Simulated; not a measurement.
# Y4As4Se4, PBE: a self-consistent calculation at fixed positions

Program: an electronic-structure code (development build), plane waves with its own PAW datasets. The cell is a known structure type with other elements put in, then strained and with its atoms displaced. It was generated, and needn't be a real material.

## Input

Lengths are in Å, energies in eV and positions fractional. Keys for the starting density, mixing and convergence are left out.

```yaml
crystal:
  lattice:
    - [7.051638, -0.010728, 0.103964]
    - [-0.005748, 3.796664, -0.017315]
    - [0.136398, -0.0424, 9.049649]
  atoms:
    - { symbol: "Y", position: [0.224993, 0.289452, 0.358049] }
    - { symbol: "Y", position: [0.256583, 0.743862, 0.838407] }
    - { symbol: "Y", position: [0.749041, 0.223794, 0.168093] }
    - { symbol: "Y", position: [0.771516, 0.739284, 0.664121] }
    - { symbol: As, position: [0.074382, 0.238464, 0.020271] }
    - { symbol: As, position: [0.427731, 0.769844, 0.56094] }
    - { symbol: As, position: [0.603203, 0.233449, 0.477174] }
    - { symbol: As, position: [0.896503, 0.737763, 0.950613] }
    - { symbol: Se, position: [0.09317, 0.26296, 0.633589] }
    - { symbol: Se, position: [0.433264, 0.700422, 0.14222] }
    - { symbol: Se, position: [0.585926, 0.249195, 0.844962] }
    - { symbol: Se, position: [0.915332, 0.758927, 0.350383] }
kpoints:
  mp_grid: { grid: [3, 5, 2], shift: [0.5, 0.5, 0.0] }
magnetization:
  spin_polarized: false
scf:
  occupations: { method: fermi_dirac }
  lower_state_search: "off"
hamiltonian:
  pseudopotentials: { kind: paw }
  xc: pbe
basis:
  ecutwfc: 420
```

## Result

- Free energy: -56709.3817 eV per cell, -4725.7818 eV per atom (its zero depends on the PAW datasets)
- Energy extrapolated to zero smearing: -56709.3721 eV per cell
- Valence electrons: 168
- k-points at the start of the run: 16
- Spin: not polarised

Electrons near each atom are the smooth valence density's integral over a sphere (radii in Å: Y 1.40, As 1.40, Se 1.40). The spheres may overlap, only waves up to 11 Å⁻¹ are summed, and the values aren't ionic charges.

| Atom | Electrons |
|---|---|
| Y 1 | 8.94 |
| Y 2 | 9.04 |
| Y 3 | 9.05 |
| Y 4 | 9.12 |
| As 5 | 14.46 |
| As 6 | 14.47 |
| As 7 | 14.42 |
| As 8 | 14.46 |
| Se 9 | 15.23 |
| Se 10 | 15.08 |
| Se 11 | 15.14 |
| Se 12 | 15.21 |

Long-wave Fourier components of the smooth valence density, as its integral over the cell times exp(-iG·r), in electrons:

| h k l | d, Å | Re | Im |
|---|---|---|---|
| 0 0 1 | 9.046 | -1.86 | 6.17 |
| 1 0 0 | 7.049 | 1.01 | 5.38 |
| 1 0 1 | 5.643 | 13.3 | -1.24 |
| 1 0 -1 | 5.482 | 9.15 | 3.79 |
| 0 0 2 | 4.523 | 16.9 | -1.27 |
| 1 0 2 | 3.860 | -7.90 | 7.40 |
| 0 1 0 | 3.796 | -2.76 | -0.27 |
| 1 0 -2 | 3.756 | 13.3 | -9.36 |
| 2 0 0 | 3.525 | 19.2 | -2.22 |
| 0 1 -1 | 3.512 | -9.12 | 1.05 |
| 0 1 1 | 3.489 | 3.43 | 3.76 |
| 1 -1 0 | 3.346 | 2.43 | 6.09 |
| 1 1 0 | 3.339 | -1.09 | 1.56 |
| 2 0 1 | 3.318 | 21.5 | 3.96 |

This state isn't known to be the ground state.
